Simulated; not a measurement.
# Ga4Sc2, a composed functional: a self-consistent calculation at fixed positions

Program: an electronic-structure code (development build), plane waves with its own PAW datasets. The cell is a slab in vacuum. It was generated, and needn't be a real material.

## Input

Lengths are in Å, energies in eV and positions fractional. Keys for the starting density, mixing and convergence are left out.

```yaml
crystal:
  lattice:
    - [5.4638, 0.0, 0.0]
    - [-1.34414, 3.766237, 0.0]
    - [0.0, 0.0, 15.698666]
  atoms:
    - { symbol: Ga, position: [0.040212, 0.490415, 0.284415] }
    - { symbol: Ga, position: [0.559075, 0.248883, 0.092891] }
    - { symbol: Ga, position: [0.749629, 0.844757, 0.038464] }
    - { symbol: Ga, position: [0.257338, 0.106465, 0.228671] }
    - { symbol: Sc, position: [0.673125, 0.830925, 0.228267] }
    - { symbol: Sc, position: [0.12333, 0.542216, 0.102725] }
kpoints:
  mp_grid: { grid: [4, 5, 1], shift: [0.0, 0.0, 0.0] }
magnetization:
  spin_polarized: false
scf:
  occupations: { method: fermi_dirac }
  lower_state_search: "off"
hamiltonian:
  pseudopotentials: { kind: paw }
  xc: { exchange: { pbe: 0.87, b88: 0.13 }, correlation: pbe }
basis:
  ecutwfc: 420
```

## Result

- Free energy: -19410.4016 eV per cell, -3235.0669 eV per atom (its zero depends on the PAW datasets)
- Energy extrapolated to zero smearing: -19410.3189 eV per cell
- Valence electrons: 74
- k-points at the start of the run: 11
- Spin: not polarised

Electrons near each atom are the smooth valence density's integral over a sphere (radii in Å: Ga 1.40, Sc 1.40). The spheres may overlap, only waves up to 11 Å⁻¹ are summed, and the values aren't ionic charges.

| Atom | Electrons |
|---|---|
| Ga 1 | 12.04 |
| Ga 2 | 12.27 |
| Ga 3 | 12.05 |
| Ga 4 | 12.25 |
| Sc 5 | 9.42 |
| Sc 6 | 9.42 |

Long-wave Fourier components of the smooth valence density, as its integral over the cell times exp(-iG·r), in electrons:

| h k l | d, Å | Re | Im |
|---|---|---|---|
| 0 0 1 | 15.699 | 32.1 | -52.3 |
| 0 0 2 | 7.849 | -14.1 | -27.3 |
| 0 0 3 | 5.233 | 1.94 | 0.65 |
| 1 0 0 | 5.146 | 2.06 | 2.91 |
| 1 0 1 | 4.890 | -11.7 | 5.50 |
| 1 0 -1 | 4.890 | -1.78 | 13.6 |
| 1 0 2 | 4.303 | -4.32 | 24.4 |
| 1 0 -2 | 4.303 | -11.1 | 6.21 |
| 0 0 4 | 3.925 | 14.2 | -18.4 |
| 0 1 0 | 3.766 | 0.14 | -0.44 |
| 1 -1 0 | 3.687 | -1.46 | 0.67 |
| 1 0 3 | 3.669 | 18.0 | 17.1 |
| 1 0 -3 | 3.669 | -3.64 | -0.07 |
| 0 1 1 | 3.662 | 0.70 | 2.65 |

This state isn't known to be the ground state.
